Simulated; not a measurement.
# Si2Cr2U, r2SCAN with spin-orbit coupling: a self-consistent calculation at fixed positions

Program: an electronic-structure code (development build), plane waves with its own PAW datasets. The cell matches entry 1532855 of the Crystallography Open Database, at 1.026 times its volume per atom.

## Input

Lengths are in Å, energies in eV and positions fractional. Keys for the starting density, mixing and convergence are left out.

```yaml
crystal:
  lattice:
    - [0.0, 3.947084, 0.0]
    - [3.947084, 0.0, 0.0]
    - [1.973542, 1.973542, -5.29926]
  atoms:
    - { symbol: Si, position: [0.38631, 0.38631, 0.22738] }
    - { symbol: Si, position: [0.61369, 0.61369, 0.77262] }
    - { symbol: Cr, position: [0.75, 0.25, 0.5] }
    - { symbol: Cr, position: [0.25, 0.75, 0.5] }
    - { symbol: U, position: [0.0, 0.0, 0.0] }
kpoints:
  mp_grid: { grid: [5, 5, 4], shift: [0.5, 0.5, 0.0] }
magnetization:
  noncollinear: true
  spin_orbit: true
scf:
  occupations: { method: fermi_dirac, width: 0.0304 }
hamiltonian:
  pseudopotentials: { kind: paw_fr }
  xc: r2scan
basis:
  ecutwfc: 500
```

## Result

- Free energy: -22110.8426 eV per cell, -4422.1685 eV per atom (its zero depends on the PAW datasets)
- Energy extrapolated to zero smearing: -22110.8207 eV per cell
- Valence electrons: 50
- k-points at the start of the run: 33
- Spin: spinor wavefunctions, with every site's spin moment under 0.01 μB

Electrons near each atom are the smooth valence density's integral over a sphere (radii in Å: Si 1.40, Cr 1.40, U 1.40). The spheres may overlap, only waves up to 11 Å⁻¹ are summed, and the values aren't ionic charges.

| Atom | Electrons |
|---|---|
| Si 1 | 3.81 |
| Si 2 | 3.81 |
| Cr 3 | 13.55 |
| Cr 4 | 13.55 |
| U 5 | 10.76 |

Long-wave Fourier components of the smooth valence density, as the integral over the cell of the density times exp(-iG·r), in electrons:

| h k l | d, Å | Re | Im |
|---|---|---|---|
| 0 0 1 | 5.299 | -13.5 | 0.00 |
| 0 1 0 | 3.699 | 4.63 | 0.00 |
| 0 1 1 | 3.699 | 4.63 | 0.00 |
| 1 0 0 | 3.699 | 4.63 | 0.00 |
| 1 0 1 | 3.699 | 4.63 | 0.00 |
| 1 1 1 | 2.791 | -11.4 | 0.00 |
| 1 -1 0 | 2.791 | -11.4 | 0.00 |
| 0 0 2 | 2.650 | 19.8 | 0.00 |
| 0 1 2 | 2.632 | 4.94 | 0.00 |
| 0 1 -1 | 2.632 | 4.94 | 0.00 |
| 1 0 2 | 2.632 | 4.94 | 0.00 |
| 1 0 -1 | 2.632 | 4.94 | 0.00 |
| 1 1 0 | 2.469 | 19.8 | 0.00 |
| 1 1 2 | 2.469 | 19.8 | 0.00 |

This state isn't known to be the ground state. An open f shell has many self-consistent states, and a run often ends in a higher one.
